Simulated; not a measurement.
# CoMn, PBEsol: a self-consistent calculation at fixed positions

Program: an electronic-structure code (development build), plane waves with its own PAW datasets. The cell is a known structure type with other elements put in, at an estimated volume. It was generated, and needn't be a real material.

## Input

Lengths are in Å, energies in eV and positions fractional. Keys for the starting density, mixing and convergence are left out.

```yaml
crystal:
  lattice:
    - [2.5958613, 0.0, 0.0]
    - [-1.29793065, 2.24808183, 0.0]
    - [0.0, 0.0, 4.20529531]
  atoms:
    - { symbol: Co, position: [0.333333333, 0.666666667, 0.25], spin: 2.91, spin_axis: [0.14325, -0.75818, 0.63612] }
    - { symbol: Mn, position: [0.666666667, 0.333333333, 0.75], spin: 4.36, spin_axis: [-0.94915, 0.07682, 0.30531] }
kpoints:
  mp_grid: { grid: [8, 8, 4], shift: [0.0, 0.0, 0.5] }
magnetization:
  noncollinear: true
  spin_orbit: false
scf:
  occupations: { method: fermi_dirac }
hamiltonian:
  pseudopotentials: { kind: paw }
  xc: pbesol
basis:
  ecutwfc: 420
```

## Result

The moments were held by a constraint that the input above leaves out: spin_locking {"lock_directions": true}.

- Free energy: -8961.1877 eV per cell, -4480.5938 eV per atom (its zero depends on the PAW datasets)
- Energy extrapolated to zero smearing: -8961.1291 eV per cell
- Valence electrons: 32
- k-points at the start of the run: 20
- Spin: spinor wavefunctions, with every site's spin moment under 0.01 μB

Electrons near each atom are the smooth valence density's integral over a sphere (radii in Å: Co 1.39, Mn 1.40). The spheres may overlap, only waves up to 11 Å⁻¹ are summed, and the values aren't ionic charges.

| Atom | Electrons |
|---|---|
| Co 1 | 16.76 |
| Mn 2 | 14.72 |

Long-wave Fourier components of the smooth valence density, as its integral over the cell times exp(-iG·r), in electrons:

| h k l | d, Å | Re | Im |
|---|---|---|---|
| 0 0 1 | 4.205 | 0.00 | -2.15 |
| 1 0 0 | 2.248 | -9.36 | -1.87 |
| 0 1 0 | 2.248 | -9.36 | 1.87 |
| 1 -1 0 | 2.248 | -9.36 | 1.87 |
| 0 0 2 | 2.103 | -17.7 | 0.00 |
| 1 0 1 | 1.983 | -14.5 | 1.05 |
| 1 0 -1 | 1.983 | 14.5 | -1.05 |
| 0 1 1 | 1.983 | 14.5 | 1.05 |
| 0 1 -1 | 1.983 | -14.5 | -1.05 |
| 1 -1 1 | 1.983 | 14.5 | 1.05 |
| 1 -1 -1 | 1.983 | -14.5 | -1.05 |
| 0 1 2 | 1.536 | 6.32 | -1.65 |
| 0 1 -2 | 1.536 | 6.32 | -1.65 |
| 1 0 2 | 1.536 | 6.32 | 1.65 |
